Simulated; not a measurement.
# Cs2Er2Cd2Se6, PBE: a self-consistent calculation at fixed positions

Program: an electronic-structure code (development build), plane waves with its own PAW datasets. The cell is a known structure type with other elements put in, at an estimated volume. It was generated, and needn't be a real material.

## Input

Lengths are in Å, energies in eV and positions fractional. Keys for the starting density, mixing and convergence are left out.

```yaml
crystal:
  lattice:
    - [4.261814, 0.0, 0.0]
    - [2.130907, -7.952819, 0.0]
    - [0.0, 0.0, -11.124495]
  atoms:
    - { symbol: Cs, position: [0.74239, 0.51522, 0.75] }
    - { symbol: Cs, position: [0.25761, 0.48478, 0.25] }
    - { symbol: Er, position: [0.0, 0.0, 0.0] }
    - { symbol: Er, position: [0.0, 0.0, 0.5] }
    - { symbol: Cd, position: [0.45766, 0.08468, 0.75] }
    - { symbol: Cd, position: [0.54234, 0.91532, 0.25] }
    - { symbol: Se, position: [0.37962, 0.24076, 0.95493] }
    - { symbol: Se, position: [0.62038, 0.75924, 0.45493] }
    - { symbol: Se, position: [0.62038, 0.75924, 0.04507] }
    - { symbol: Se, position: [0.37962, 0.24076, 0.54507] }
    - { symbol: Se, position: [0.05921, 0.88158, 0.75] }
    - { symbol: Se, position: [0.94079, 0.11842, 0.25] }
kpoints:
  mp_grid: { grid: [5, 3, 2], shift: [0.0, 0.0, 0.0] }
magnetization:
  spin_polarized: false
scf:
  occupations: { method: fermi_dirac }
  lower_state_search: "off"
hamiltonian:
  pseudopotentials: { kind: paw }
  xc: pbe
basis:
  ecutwfc: 420
```

## Result

- Free energy: -84852.2085 eV per cell, -7071.0174 eV per atom (its zero depends on the PAW datasets)
- Energy extrapolated to zero smearing: -84851.6047 eV per cell
- Valence electrons: 198
- k-points at the start of the run: 16
- Spin: not polarised

Electrons near each atom are the smooth valence density's integral over a sphere (radii in Å: Cs 1.40, Er 1.40, Cd 1.40, Se 1.40). The spheres may overlap, only waves up to 11 Å⁻¹ are summed, and the values aren't ionic charges.

| Atom | Electrons |
|---|---|
| Cs 1 | 6.70 |
| Cs 2 | 6.70 |
| Er 3 | 19.89 |
| Er 4 | 19.89 |
| Cd 5 | 18.84 |
| Cd 6 | 18.84 |
| Se 7 | 15.03 |
| Se 8 | 15.03 |
| Se 9 | 15.03 |
| Se 10 | 15.03 |
| Se 11 | 15.08 |
| Se 12 | 15.08 |

Long-wave Fourier components of the smooth valence density, as its integral over the cell times exp(-iG·r), in electrons:

| h k l | d, Å | Re | Im |
|---|---|---|---|
| 0 1 0 | 7.953 | 83.7 | 0.00 |
| 0 1 1 | 6.470 | 13.6 | 0.00 |
| 0 1 -1 | 6.470 | -13.6 | 0.00 |
| 0 0 2 | 5.562 | 10.1 | 0.00 |
| 0 1 2 | 4.558 | 0.65 | 0.00 |
| 0 1 -2 | 4.558 | 0.65 | 0.00 |
| 1 0 0 | 4.117 | -10.5 | 0.00 |
| 1 1 0 | 4.117 | -10.5 | 0.00 |
| 0 2 0 | 3.976 | 9.45 | 0.00 |
| 1 0 1 | 3.861 | 18.0 | 0.00 |
| 1 0 -1 | 3.861 | -18.0 | 0.00 |
| 1 1 1 | 3.861 | -18.0 | 0.00 |
| 1 1 -1 | 3.861 | 18.0 | 0.00 |
| 0 2 1 | 3.744 | 5.14 | 0.00 |

This state isn't known to be the ground state.
